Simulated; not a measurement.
# Cu2C2O6, r2SCAN: a self-consistent calculation at fixed positions

Program: an electronic-structure code (development build), plane waves with its own PAW datasets. The cell is a known structure type with other elements put in, at an estimated volume. It was generated, and needn't be a real material.

## Input

Lengths are in Å, energies in eV and positions fractional. Keys for the starting density, mixing and convergence are left out.

```yaml
crystal:
  lattice:
    - [4.33590158, 0.0, 0.0]
    - [-2.16795079, 3.75500248, 0.0]
    - [0.0, -2.5033317, 4.15886165]
  atoms:
    - { symbol: Cu, position: [0.0, 0.0, 0.0] }
    - { symbol: Cu, position: [0.5, 0.0, 0.5] }
    - { symbol: C, position: [0.25, 0.5, 0.75] }
    - { symbol: C, position: [0.75, 0.5, 0.25] }
    - { symbol: O, position: [0.5401, 0.5, 0.75] }
    - { symbol: O, position: [0.25, 0.7901, 0.75] }
    - { symbol: O, position: [0.9599, 0.2099, 0.75] }
    - { symbol: O, position: [0.4599, 0.5, 0.25] }
    - { symbol: O, position: [0.75, 0.2099, 0.25] }
    - { symbol: O, position: [0.0401, 0.7901, 0.25] }
kpoints:
  mp_grid: { grid: [5, 6, 4], shift: [0.0, 0.0, 0.5] }
magnetization:
  spin_polarized: false
scf:
  occupations: { method: fermi_dirac }
  lower_state_search: "off"
hamiltonian:
  pseudopotentials: { kind: paw }
  xc: r2scan
basis:
  ecutwfc: 500
```

## Result

- Free energy: -17168.2102 eV per cell, -1716.8210 eV per atom (its zero depends on the PAW datasets)
- Energy extrapolated to zero smearing: -17168.1130 eV per cell
- Valence electrons: 82
- k-points at the start of the run: 60
- Spin: not polarised

Electrons near each atom are the smooth valence density's integral over a sphere (radii in Å: Cu 1.40, C 1.06, O 0.95). The spheres may overlap, only waves up to 11 Å⁻¹ are summed, and the values aren't ionic charges.

| Atom | Electrons |
|---|---|
| Cu 1 | 20.54 |
| Cu 2 | 20.54 |
| C 3 | 6.36 |
| C 4 | 6.36 |
| O 5 | 6.18 |
| O 6 | 6.18 |
| O 7 | 6.18 |
| O 8 | 6.18 |
| O 9 | 6.18 |
| O 10 | 6.18 |

Long-wave Fourier components of the smooth valence density, as the integral over the cell of the density times exp(-iG·r), in electrons:

| h k l | d, Å | Re | Im |
|---|---|---|---|
| 0 1 0 | 3.217 | 20.9 | 0.00 |
| 1 0 -1 | 3.217 | 20.9 | 0.00 |
| 1 -1 1 | 3.217 | 20.9 | 0.00 |
| 0 1 -2 | 2.399 | 32.6 | 0.00 |
| 1 0 1 | 2.399 | 32.6 | 0.00 |
| 1 -1 -1 | 2.399 | 32.6 | 0.00 |
| 1 1 -1 | 2.168 | 17.5 | 0.00 |
| 1 -2 1 | 2.168 | 17.5 | 0.00 |
| 2 -1 0 | 2.168 | 17.5 | 0.00 |
| 0 0 2 | 2.079 | 1.68 | 0.00 |
| 1 1 0 | 1.922 | 14.2 | 0.00 |
| 1 1 -2 | 1.922 | -14.2 | 0.00 |
| 1 -2 0 | 1.922 | -14.2 | 0.00 |
| 1 -2 2 | 1.922 | 14.2 | 0.00 |

This state isn't known to be the ground state.
